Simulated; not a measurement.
# RbTlCs2F6, a composed functional: a self-consistent calculation at fixed positions

Program: an electronic-structure code (development build), plane waves with its own PAW datasets. The cell is a known structure type with other elements put in, at an estimated volume. It was generated, and needn't be a real material.

## Input

Lengths are in Å, energies in eV and positions fractional. Keys for the starting density, mixing and convergence are left out.

```yaml
crystal:
  lattice:
    - [0.0, 4.828923, 4.828923]
    - [4.828923, 0.0, 4.828923]
    - [4.828923, 4.828923, 0.0]
  atoms:
    - { symbol: Rb, position: [0.5, 0.5, 0.5] }
    - { symbol: Tl, position: [0.0, 0.0, 0.0] }
    - { symbol: Cs, position: [0.25, 0.25, 0.25] }
    - { symbol: Cs, position: [0.75, 0.75, 0.75] }
    - { symbol: F, position: [0.7762, 0.2238, 0.2238] }
    - { symbol: F, position: [0.2238, 0.7762, 0.2238] }
    - { symbol: F, position: [0.2238, 0.7762, 0.7762] }
    - { symbol: F, position: [0.7762, 0.2238, 0.7762] }
    - { symbol: F, position: [0.2238, 0.2238, 0.7762] }
    - { symbol: F, position: [0.7762, 0.7762, 0.2238] }
kpoints:
  mp_grid: { grid: [3, 3, 3], shift: [0.0, 0.0, 0.0] }
magnetization:
  spin_polarized: false
scf:
  occupations: { method: fermi_dirac, width: 0.0398 }
  lower_state_search: "off"
hamiltonian:
  pseudopotentials: { kind: paw }
  xc: { exchange: r2scan, correlation: pbe }
basis:
  ecutwfc: 500
```

## Result

- Free energy: -30973.2395 eV per cell, -3097.3239 eV per atom (its zero depends on the PAW datasets)
- Energy extrapolated to zero smearing: -30973.2395 eV per cell
- Valence electrons: 82
- k-points at the start of the run: 4
- Spin: not polarised

Electrons near each atom are the smooth valence density's integral over a sphere (radii in Å: Rb 1.40, Tl 1.40, Cs 1.40, F 0.96). The spheres may overlap, only waves up to 11 Å⁻¹ are summed, and the values aren't ionic charges.

| Atom | Electrons |
|---|---|
| Rb 1 | 7.52 |
| Tl 2 | 11.26 |
| Cs 3 | 6.68 |
| Cs 4 | 6.68 |
| F 5 | 6.73 |
| F 6 | 6.73 |
| F 7 | 6.73 |
| F 8 | 6.73 |
| F 9 | 6.73 |
| F 10 | 6.73 |

Long-wave Fourier components of the smooth valence density, as its integral over the cell times exp(-iG·r), in electrons:

| h k l | d, Å | Re | Im |
|---|---|---|---|
| 0 0 1 | 5.576 | 9.98 | 0.00 |
| 0 1 0 | 5.576 | 9.98 | 0.00 |
| 1 0 0 | 5.576 | 9.98 | 0.00 |
| 1 1 1 | 5.576 | 9.98 | 0.00 |
| 0 1 1 | 4.829 | 18.6 | 0.00 |
| 1 0 1 | 4.829 | 18.6 | 0.00 |
| 1 1 0 | 4.829 | 18.6 | 0.00 |
| 0 1 -1 | 3.415 | 9.54 | 0.00 |
| 1 0 -1 | 3.415 | 9.54 | 0.00 |
| 1 1 2 | 3.415 | 9.54 | 0.00 |
| 1 -1 0 | 3.415 | 9.54 | 0.00 |
| 1 2 1 | 3.415 | 9.54 | 0.00 |
| 2 1 1 | 3.415 | 9.54 | 0.00 |
| 0 1 2 | 2.912 | 1.02 | 0.00 |

This state isn't known to be the ground state.
